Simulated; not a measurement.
# Gd2Se2, HSE06: a self-consistent calculation at fixed positions

Program: an electronic-structure code (development build), plane waves with its own PAW datasets. The cell is strained, with displaced atoms. It was generated, and needn't be a real material.

## Input

Lengths are in Å, energies in eV and positions fractional. Keys for the starting density, mixing and convergence are left out.

```yaml
crystal:
  lattice:
    - [-5.84042, 2.91706, 2.948815]
    - [2.874883, -0.01747, 2.875632]
    - [2.88545, 2.875576, -0.028036]
  atoms:
    - { symbol: Gd, position: [0.988807, 0.053863, 0.994507], spin: 7.0 }
    - { symbol: Gd, position: [0.522865, 0.520708, 0.466479], spin: -7.0 }
    - { symbol: Se, position: [0.251999, 0.791977, 0.651083] }
    - { symbol: Se, position: [0.762478, 0.231027, 0.230028] }
kpoints:
  mp_grid: { grid: [2, 3, 3], shift: [0, 0, 0] }
magnetization:
  spin_polarized: true
scf:
  occupations: { method: fermi_dirac }
hamiltonian:
  pseudopotentials: { kind: paw }
  xc: hse06
basis:
  ecutwfc: 420
```

## Result

The hybrid ran on the mesh above. Its free energy and density were then corrected to a 3×5×5 mesh, by adding the change that a PBE run showed between the two meshes.

- Free energy: -29617.8292 eV per cell, -7404.4573 eV per atom (its zero depends on the PAW datasets)
- Valence electrons: 68
- k-points at the start of the run: 10
- Spin: collinear
- Total spin moment of the cell: about 0.0 μB

Electrons near each atom are the smooth valence density's integral over a sphere (radii in Å: Gd 1.40, Se 1.40). The spheres may overlap, only waves up to 11 Å⁻¹ are summed, and the values aren't ionic charges. The spin moments are the program's own, from other spheres that don't overlap.

| Atom | Electrons | Spin moment, μB |
|---|---|---|
| Gd 1 | 15.82 | 7.03 |
| Gd 2 | 15.70 | -7.09 |
| Se 3 | 15.21 | 0.00 |
| Se 4 | 15.36 | 0.00 |

Long-wave Fourier components of the smooth valence density, as its integral over the cell times exp(-iG·r), in electrons:

| h k l | d, Å | Re | Im |
|---|---|---|---|
| 1 0 0 | 6.748 | 1.09 | 3.33 |
| 0 0 1 | 3.486 | -5.24 | -4.16 |
| 0 1 0 | 3.486 | 3.99 | -2.66 |
| 1 -1 -1 | 3.470 | 0.05 | 6.74 |
| 2 0 0 | 3.374 | -1.16 | 0.50 |
| 1 0 -1 | 3.355 | 1.11 | 5.82 |
| 1 -1 0 | 3.339 | -1.07 | 3.75 |
| 0 1 1 | 3.312 | -0.20 | -9.39 |
| 1 1 0 | 2.901 | 40.3 | -7.87 |
| 2 -1 -1 | 2.900 | 38.1 | -7.41 |
| 1 0 1 | 2.890 | 39.3 | 8.30 |
| 2 0 -1 | 2.680 | 4.36 | 3.81 |
| 2 -1 0 | 2.663 | -6.09 | 5.83 |
| 1 1 1 | 2.643 | -1.93 | -2.05 |

This state isn't known to be the ground state.
